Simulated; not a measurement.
# Rh2PbMn, LDA: a self-consistent calculation at fixed positions

Program: an electronic-structure code (development build), plane waves with its own PAW datasets. The cell is disordered. It was generated, and needn't be a real material.

## Input

Lengths are in Å, energies in eV and positions fractional. Keys for the starting density, mixing and convergence are left out.

```yaml
crystal:
  lattice:
    - [4.378502, 0.497593, -0.02502]
    - [-1.197572, 3.306489, -0.692318]
    - [0.982242, 0.39032, 4.412053]
  atoms:
    - { symbol: Rh, position: [0.515879, 0.761412, 0.712391] }
    - { symbol: Rh, position: [0.415861, 0.070655, 0.276692] }
    - { symbol: Pb, position: [0.06602, 0.157809, 0.822533] }
    - { symbol: Mn, position: [0.977781, 0.471968, 0.384794] }
kpoints:
  mp_grid: { grid: [4, 5, 4], shift: [0.5, 0.5, 0.0] }
magnetization:
  spin_polarized: false
scf:
  occupations: { method: fermi_dirac }
  lower_state_search: "off"
hamiltonian:
  pseudopotentials: { kind: paw }
  xc: lda
basis:
  ecutwfc: 420
```

## Result

- Free energy: -27998.0070 eV per cell, -6999.5018 eV per atom (its zero depends on the PAW datasets)
- Energy extrapolated to zero smearing: -27997.8859 eV per cell
- Valence electrons: 63
- k-points at the start of the run: 40
- Spin: not polarised

Electrons near each atom are the smooth valence density's integral over a sphere (radii in Å: Rh 1.40, Pb 1.40, Mn 1.40). The spheres may overlap, only waves up to 11 Å⁻¹ are summed, and the values aren't ionic charges.

| Atom | Electrons |
|---|---|
| Rh 1 | 16.44 |
| Rh 2 | 16.32 |
| Pb 3 | 12.47 |
| Mn 4 | 14.61 |

Long-wave Fourier components of the smooth valence density, as its integral over the cell times exp(-iG·r), in electrons:

| h k l | d, Å | Re | Im |
|---|---|---|---|
| 0 0 1 | 4.384 | -10.3 | 0.67 |
| 1 0 0 | 4.217 | -3.50 | -7.65 |
| 0 1 0 | 3.458 | 5.17 | -2.38 |
| 1 0 1 | 3.369 | -3.37 | -3.73 |
| 1 -1 0 | 2.973 | -9.79 | 6.32 |
| 0 1 -1 | 2.918 | 17.8 | -4.69 |
| 1 -1 1 | 2.808 | -10.3 | 18.1 |
| 1 0 -1 | 2.791 | 1.80 | 0.41 |
| 0 1 1 | 2.549 | -2.40 | -0.93 |
| 1 1 0 | 2.450 | -17.8 | -17.9 |
| 1 -1 -1 | 2.217 | 24.7 | -13.4 |
| 0 0 2 | 2.192 | -16.0 | 11.0 |
| 1 1 1 | 2.148 | 16.6 | 13.3 |
| 1 1 -1 | 2.129 | -1.37 | -10.0 |

This state isn't known to be the ground state.
